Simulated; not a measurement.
# Pb2Br2Lu2, a composed functional: a self-consistent calculation at fixed positions

Program: an electronic-structure code (development build), plane waves with its own PAW datasets. The cell is a known structure type with other elements put in, at an estimated volume. It was generated, and needn't be a real material.

## Input

Lengths are in Å, energies in eV and positions fractional. Keys for the starting density, mixing and convergence are left out.

```yaml
crystal:
  lattice:
    - [4.467304, 0.0, 0.0]
    - [0.0, 4.467304, 0.0]
    - [0.0, 0.0, 8.111683]
  atoms:
    - { symbol: Pb, position: [0.0, 0.5, 0.195] }
    - { symbol: Pb, position: [0.5, 0.0, 0.805] }
    - { symbol: Br, position: [0.0, 0.5, 0.65] }
    - { symbol: Br, position: [0.5, 0.0, 0.35] }
    - { symbol: Lu, position: [0.5, 0.5, 0.0] }
    - { symbol: Lu, position: [0.0, 0.0, 0.0] }
kpoints:
  mp_grid: { grid: [4, 4, 3], shift: [0.0, 0.0, 0.5] }
magnetization:
  spin_polarized: false
scf:
  occupations: { method: cold, width: 0.0254 }
  lower_state_search: "off"
hamiltonian:
  pseudopotentials: { kind: paw }
  xc:
    exchange: { pbe: { weight: 1.0, kappa: 1.236, mu: 0.1742 } }
    correlation: lda
basis:
  ecutwfc: 420
```

## Result

- Free energy: -58980.1095 eV per cell, -9830.0183 eV per atom (its zero depends on the PAW datasets)
- Energy extrapolated to zero smearing: -58980.1093 eV per cell
- Valence electrons: 92
- k-points at the start of the run: 12
- Spin: not polarised

Electrons near each atom are the smooth valence density's integral over a sphere (radii in Å: Pb 1.40, Br 1.40, Lu 1.40). The spheres may overlap, only waves up to 11 Å⁻¹ are summed, and the values aren't ionic charges.

| Atom | Electrons |
|---|---|
| Pb 1 | 12.38 |
| Pb 2 | 12.38 |
| Br 3 | 6.01 |
| Br 4 | 6.01 |
| Lu 5 | 23.32 |
| Lu 6 | 23.32 |

Long-wave Fourier components of the smooth valence density, as its integral over the cell times exp(-iG·r), in electrons:

| h k l | d, Å | Re | Im |
|---|---|---|---|
| 0 0 1 | 8.112 | 48.0 | 0.00 |
| 0 0 2 | 4.056 | 22.4 | 0.00 |
| 0 1 1 | 3.913 | 0.00 | 10.9 |
| 0 1 -1 | 3.913 | 0.00 | -10.9 |
| 1 0 1 | 3.913 | 0.00 | -10.9 |
| 1 0 -1 | 3.913 | 0.00 | 10.9 |
| 1 1 0 | 3.159 | 13.2 | 0.00 |
| 1 -1 0 | 3.159 | 13.2 | 0.00 |
| 0 1 2 | 3.003 | 0.00 | 15.2 |
| 0 1 -2 | 3.003 | 0.00 | -15.2 |
| 1 0 2 | 3.003 | 0.00 | -15.2 |
| 1 0 -2 | 3.003 | 0.00 | 15.2 |
| 1 1 1 | 2.943 | 32.1 | 0.00 |
| 1 1 -1 | 2.943 | 32.1 | 0.00 |

This state isn't known to be the ground state.
